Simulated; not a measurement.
# BTmRh3, r2SCAN: a self-consistent calculation at fixed positions

Program: an electronic-structure code (development build), plane waves with its own PAW datasets. The cell matches entry 1511317 of the Crystallography Open Database, at 0.988 times its volume per atom.

## Input

Lengths are in Å, energies in eV and positions fractional. Keys for the starting density, mixing and convergence are left out.

```yaml
crystal:
  lattice:
    - [4.12837576, 0.0, 0.0]
    - [0.0, 4.12837576, 0.0]
    - [0.0, 0.0, 4.12837576]
  atoms:
    - { symbol: B, position: [0.5, 0.5, 0.5] }
    - { symbol: Tm, position: [0.0, 0.0, 0.0], spin: 0.0 }
    - { symbol: Rh, position: [0.0, 0.5, 0.5], spin: -1.41 }
    - { symbol: Rh, position: [0.5, 0.0, 0.5], spin: 1.41 }
    - { symbol: Rh, position: [0.5, 0.5, 0.0], spin: -1.41 }
kpoints:
  mp_grid: { grid: [4, 4, 4], shift: [0.5, 0.5, 0.5] }
magnetization:
  spin_polarized: true
scf:
  occupations: { method: fermi_dirac }
hamiltonian:
  pseudopotentials: { kind: paw }
  xc: r2scan
basis:
  ecutwfc: 500
```

## Result

- Free energy: -32329.1656 eV per cell, -6465.8331 eV per atom (its zero depends on the PAW datasets)
- Valence electrons: 77
- Spin: collinear
- Total spin moment of the cell: about -2.0 μB

Electrons near each atom are the smooth valence density's integral over a sphere (radii in Å: B 1.15, Tm 1.40, Rh 1.40). The spheres may overlap, only waves up to 11 Å⁻¹ are summed, and the values aren't ionic charges. The spin moments are the program's own, from other spheres that don't overlap.

| Atom | Electrons | Spin moment, μB |
|---|---|---|
| B 1 | 3.56 | 0.00 |
| Tm 2 | 20.88 | -1.85 |
| Rh 3 | 16.60 | -0.03 |
| Rh 4 | 16.60 | -0.02 |
| Rh 5 | 16.60 | -0.03 |

Long-wave Fourier components of the smooth valence density, as its integral over the cell times exp(-iG·r), in electrons:

| h k l | d, Å | Re | Im |
|---|---|---|---|
| 0 0 1 | 4.128 | 3.12 | 0.00 |
| 0 1 0 | 4.128 | 3.12 | 0.00 |
| 1 0 0 | 4.128 | 3.12 | 0.00 |
| 0 1 1 | 2.919 | 6.16 | 0.00 |
| 0 1 -1 | 2.919 | 6.16 | 0.00 |
| 1 0 1 | 2.919 | 6.15 | 0.00 |
| 1 0 -1 | 2.919 | 6.16 | 0.00 |
| 1 1 0 | 2.919 | 6.16 | 0.00 |
| 1 -1 0 | 2.919 | 6.16 | 0.00 |
| 1 1 1 | 2.384 | 37.9 | 0.00 |
| 1 1 -1 | 2.384 | 37.9 | 0.00 |
| 1 -1 1 | 2.384 | 37.9 | 0.00 |
| 1 -1 -1 | 2.384 | 37.9 | 0.00 |
| 0 0 2 | 2.064 | 33.3 | 0.00 |

This state isn't known to be the ground state. An open f shell has many self-consistent states, and a run often ends in a higher one.
